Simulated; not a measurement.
# Tl2Se4Al2, a composed functional: a self-consistent calculation at fixed positions

Program: an electronic-structure code (development build), plane waves with its own PAW datasets. The cell is a known structure type with other elements put in, at an estimated volume, with no exact symmetry. It was generated, and needn't be a real material.

## Input

Lengths are in Å, energies in eV and positions fractional. Keys for the starting density, mixing and convergence are left out.

```yaml
crystal:
  lattice:
    - [-0.11602524, 0.07149122, 6.17605932]
    - [3.7079795, -3.95535348, 2.9675002]
    - [3.82209374, 3.95344248, -3.11665466]
  atoms:
    - { symbol: Tl, position: [0.239288, 0.00612, 0.987336] }
    - { symbol: Tl, position: [0.753705, 0.995003, 0.990018] }
    - { symbol: Se, position: [0.668147, 0.492743, 0.837821] }
    - { symbol: Se, position: [0.164581, 0.164723, 0.509481] }
    - { symbol: Se, position: [0.335721, 0.496873, 0.150722] }
    - { symbol: Se, position: [0.832717, 0.840294, 0.501644] }
    - { symbol: Al, position: [0.747791, 0.497372, 0.500527] }
    - { symbol: Al, position: [0.260181, 0.497854, 0.515434] }
kpoints:
  mp_grid: { grid: [3, 2, 2], shift: [0, 0, 0] }
magnetization:
  spin_polarized: false
scf:
  occupations: { method: fermi_dirac }
hamiltonian:
  pseudopotentials: { kind: paw }
  xc: { exchange: pbesol, correlation: pbesol, exx: { coeff: 0.322 } }
basis:
  ecutwfc: 420
```

## Result

The hybrid ran on the mesh above. Its free energy and density were then corrected to a 4×4×4 mesh, by adding the change that a PBEsol run showed between the two meshes.

- Free energy: -45535.1119 eV per cell, -5691.8890 eV per atom (its zero depends on the PAW datasets)
- Valence electrons: 96
- k-points at the start of the run: 8
- Spin: not polarised

Electrons near each atom are the smooth valence density's integral over a sphere (radii in Å: Tl 1.40, Se 1.40, Al 1.40). The spheres may overlap, only waves up to 11 Å⁻¹ are summed, and the values aren't ionic charges.

| Atom | Electrons |
|---|---|
| Tl 1 | 11.25 |
| Tl 2 | 11.24 |
| Se 3 | 15.17 |
| Se 4 | 15.15 |
| Se 5 | 15.09 |
| Se 6 | 15.12 |
| Al 7 | 2.24 |
| Al 8 | 2.22 |

Long-wave Fourier components of the smooth valence density, as its integral over the cell times exp(-iG·r), in electrons:

| h k l | d, Å | Re | Im |
|---|---|---|---|
| 0 0 1 | 5.475 | 4.81 | 3.17 |
| 0 1 0 | 5.474 | 3.99 | -1.27 |
| 1 0 0 | 4.937 | 0.81 | 0.30 |
| 1 0 -1 | 4.865 | -1.60 | -1.27 |
| 1 1 -1 | 4.828 | 0.64 | 0.54 |
| 1 1 0 | 4.684 | 1.45 | 0.39 |
| 0 1 -1 | 3.989 | -8.44 | -1.37 |
| 0 1 1 | 3.763 | -7.00 | 0.79 |
| 1 -1 0 | 3.112 | 34.6 | 0.05 |
| 2 1 -1 | 3.086 | 29.3 | 0.61 |
| 1 0 1 | 3.064 | -32.0 | -0.19 |
| 1 1 -2 | 3.058 | -31.6 | 0.53 |
| 1 -1 -1 | 3.038 | -31.0 | -0.57 |
| 1 0 -2 | 3.013 | 34.1 | -0.94 |

This state isn't known to be the ground state.
